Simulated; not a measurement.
# Ga4B4O12, PBE: a self-consistent calculation at fixed positions

Program: an electronic-structure code (development build), plane waves with its own PAW datasets. The cell is a slab in vacuum. It was generated, and needn't be a real material.

## Input

Lengths are in Å, energies in eV and positions fractional. Keys for the starting density, mixing and convergence are left out.

```yaml
crystal:
  lattice:
    - [5.495755, 0.0, 0.0]
    - [0.086534, -4.69707, 0.0]
    - [0.0, 0.0, 23.54620179]
  atoms:
    - { symbol: Ga, position: [0.658067, 0.624104, 0.49480412] }
    - { symbol: Ga, position: [0.336057, 0.097494, 0.63797188] }
    - { symbol: Ga, position: [0.188752, 0.074509, 0.48534599] }
    - { symbol: Ga, position: [0.795063, 0.565322, 0.63786278] }
    - { symbol: B, position: [0.589947, 0.126149, 0.40582684] }
    - { symbol: B, position: [0.244151, 0.579208, 0.57285881] }
    - { symbol: B, position: [0.136233, 0.564467, 0.41629204] }
    - { symbol: B, position: [0.766347, 0.042054, 0.56635618] }
    - { symbol: O, position: [0.520656, 0.216955, 0.45816823] }
    - { symbol: O, position: [0.176801, 0.727561, 0.6178961] }
    - { symbol: O, position: [0.714994, 0.149514, 0.36202812] }
    - { symbol: O, position: [0.331336, 0.732765, 0.52040763] }
    - { symbol: O, position: [0.596648, 0.751166, 0.4128498] }
    - { symbol: O, position: [0.278498, 0.316643, 0.56533512] }
    - { symbol: O, position: [0.224031, 0.368453, 0.36635225] }
    - { symbol: O, position: [0.863338, 0.958754, 0.5169563] }
    - { symbol: O, position: [0.998902, 0.401612, 0.45886339] }
    - { symbol: O, position: [0.64697, 0.907269, 0.6097234] }
    - { symbol: O, position: [0.117773, 0.893495, 0.41518356] }
    - { symbol: O, position: [0.742636, 0.340928, 0.56021022] }
kpoints:
  mp_grid: { grid: [4, 4, 1], shift: [0.5, 0.0, 0.0] }
magnetization:
  spin_polarized: false
scf:
  occupations: { method: fermi_dirac }
hamiltonian:
  pseudopotentials: { kind: paw }
  xc: pbe
basis:
  ecutwfc: 420
efield:
  axis: 3
  dipole_correction: true
```

## Result

- Free energy: -22560.8025 eV per cell, -1128.0401 eV per atom (its zero depends on the PAW datasets)
- Energy extrapolated to zero smearing: -22560.5935 eV per cell
- Valence electrons: 136
- k-points at the start of the run: 8
- Spin: not polarised

Electrons near each atom are the smooth valence density's integral over a sphere (radii in Å: Ga 1.40, B 1.15, O 0.95). The spheres may overlap, only waves up to 11 Å⁻¹ are summed, and the values aren't ionic charges.

| Atom | Electrons |
|---|---|
| Ga 1 | 12.26 |
| Ga 2 | 12.06 |
| Ga 3 | 12.73 |
| Ga 4 | 11.99 |
| B 5 | 5.02 |
| B 6 | 5.71 |
| B 7 | 3.72 |
| B 8 | 5.37 |
| O 9 | 5.85 |
| O 10 | 5.90 |
| O 11 | 5.69 |
| O 12 | 5.83 |
| O 13 | 5.42 |
| O 14 | 5.98 |
| O 15 | 5.37 |
| O 16 | 5.92 |
| O 17 | 5.75 |
| O 18 | 5.92 |
| O 19 | 5.62 |
| O 20 | 5.83 |

Long-wave Fourier components of the smooth valence density, as its integral over the cell times exp(-iG·r), in electrons:

| h k l | d, Å | Re | Im |
|---|---|---|---|
| 0 0 1 | 23.546 | -114 | 12.9 |
| 0 0 2 | 11.773 | 62.3 | -15.7 |
| 0 0 3 | 7.849 | -10.5 | 6.28 |
| 0 0 4 | 5.887 | -15.3 | 8.57 |
| 1 0 0 | 5.495 | -6.57 | -1.28 |
| 1 0 1 | 5.351 | 4.38 | -0.89 |
| 1 0 -1 | 5.351 | 5.78 | 3.45 |
| 1 0 2 | 4.979 | -0.03 | 2.08 |
| 1 0 -2 | 4.979 | -3.12 | -4.26 |
| 0 0 5 | 4.709 | 9.62 | -18.8 |
| 0 1 0 | 4.697 | 4.30 | -1.97 |
| 0 1 1 | 4.606 | -9.56 | -1.00 |
| 0 1 -1 | 4.606 | 1.91 | 2.27 |
| 1 0 3 | 4.501 | -4.21 | -2.20 |

This state isn't known to be the ground state.
